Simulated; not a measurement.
# Ru2Sn8Mg2, r2SCAN: a self-consistent calculation at fixed positions

Program: an electronic-structure code (development build), plane waves with its own PAW datasets. The cell is strained, with displaced atoms. It was generated, and needn't be a real material.

## Input

Lengths are in Å, energies in eV and positions fractional. Keys for the starting density, mixing and convergence are left out.

```yaml
crystal:
  lattice:
    - [-0.067032, 6.799552, -0.092499]
    - [6.7824, -0.067032, 0.151148]
    - [3.232444, 3.442904, -5.439561]
  atoms:
    - { symbol: Ru, position: [0.251698, 0.244379, 0.484529] }
    - { symbol: Ru, position: [0.751166, 0.734258, 0.509664] }
    - { symbol: Sn, position: [0.706516, 0.511903, 0.270495] }
    - { symbol: Sn, position: [0.507531, 0.016971, 0.286243] }
    - { symbol: Sn, position: [0.025826, 0.218271, 0.265785] }
    - { symbol: Sn, position: [0.214956, 0.714346, 0.274936] }
    - { symbol: Sn, position: [0.799901, 0.279312, 0.724343] }
    - { symbol: Sn, position: [0.973251, 0.792357, 0.72006] }
    - { symbol: Sn, position: [0.48201, 0.98884, 0.709423] }
    - { symbol: Sn, position: [0.285679, 0.469515, 0.72904] }
    - { symbol: Mg, position: [0.004545, 0.002473, 0.99964] }
    - { symbol: Mg, position: [0.5012, 0.494626, 0.992573] }
kpoints:
  mp_grid: { grid: [3, 3, 4], shift: [0.5, 0.5, 0.5] }
magnetization:
  spin_polarized: false
scf:
  occupations: { method: fermi_dirac }
  lower_state_search: "off"
hamiltonian:
  pseudopotentials: { kind: paw }
  xc: r2scan
basis:
  ecutwfc: 500
```

## Result

- Free energy: -63944.8707 eV per cell, -5328.7392 eV per atom (its zero depends on the PAW datasets)
- Energy extrapolated to zero smearing: -63944.8265 eV per cell
- Valence electrons: 164
- k-points at the start of the run: 18
- Spin: not polarised

Electrons near each atom are the smooth valence density's integral over a sphere (radii in Å: Ru 1.40, Sn 1.40, Mg 1.40). The spheres may overlap, only waves up to 11 Å⁻¹ are summed, and the values aren't ionic charges.

| Atom | Electrons |
|---|---|
| Ru 1 | 15.27 |
| Ru 2 | 15.17 |
| Sn 3 | 12.31 |
| Sn 4 | 12.36 |
| Sn 5 | 12.35 |
| Sn 6 | 12.31 |
| Sn 7 | 12.31 |
| Sn 8 | 12.34 |
| Sn 9 | 12.32 |
| Sn 10 | 12.32 |
| Mg 11 | 9.07 |
| Mg 12 | 9.16 |

Long-wave Fourier components of the smooth valence density, as its integral over the cell times exp(-iG·r), in electrons:

| h k l | d, Å | Re | Im |
|---|---|---|---|
| 0 1 0 | 5.878 | -0.09 | -2.55 |
| 1 0 1 | 5.842 | -1.89 | 1.04 |
| 1 0 0 | 5.703 | 0.12 | -1.30 |
| 0 1 1 | 5.647 | -2.71 | -0.29 |
| 0 0 1 | 5.463 | -25.3 | -0.30 |
| 1 -1 0 | 4.845 | 15.7 | -2.09 |
| 1 1 1 | 4.754 | 14.5 | 0.18 |
| 1 -1 1 | 3.720 | -3.27 | 3.38 |
| 1 1 0 | 3.609 | -5.54 | -2.04 |
| 1 1 2 | 3.564 | -3.74 | -0.01 |
| 1 -1 -1 | 3.536 | -0.12 | 0.79 |
| 2 0 1 | 3.398 | 8.36 | -0.89 |
| 0 2 1 | 3.388 | 12.0 | 3.22 |
| 0 1 -1 | 3.270 | -0.53 | -1.38 |

This state isn't known to be the ground state.
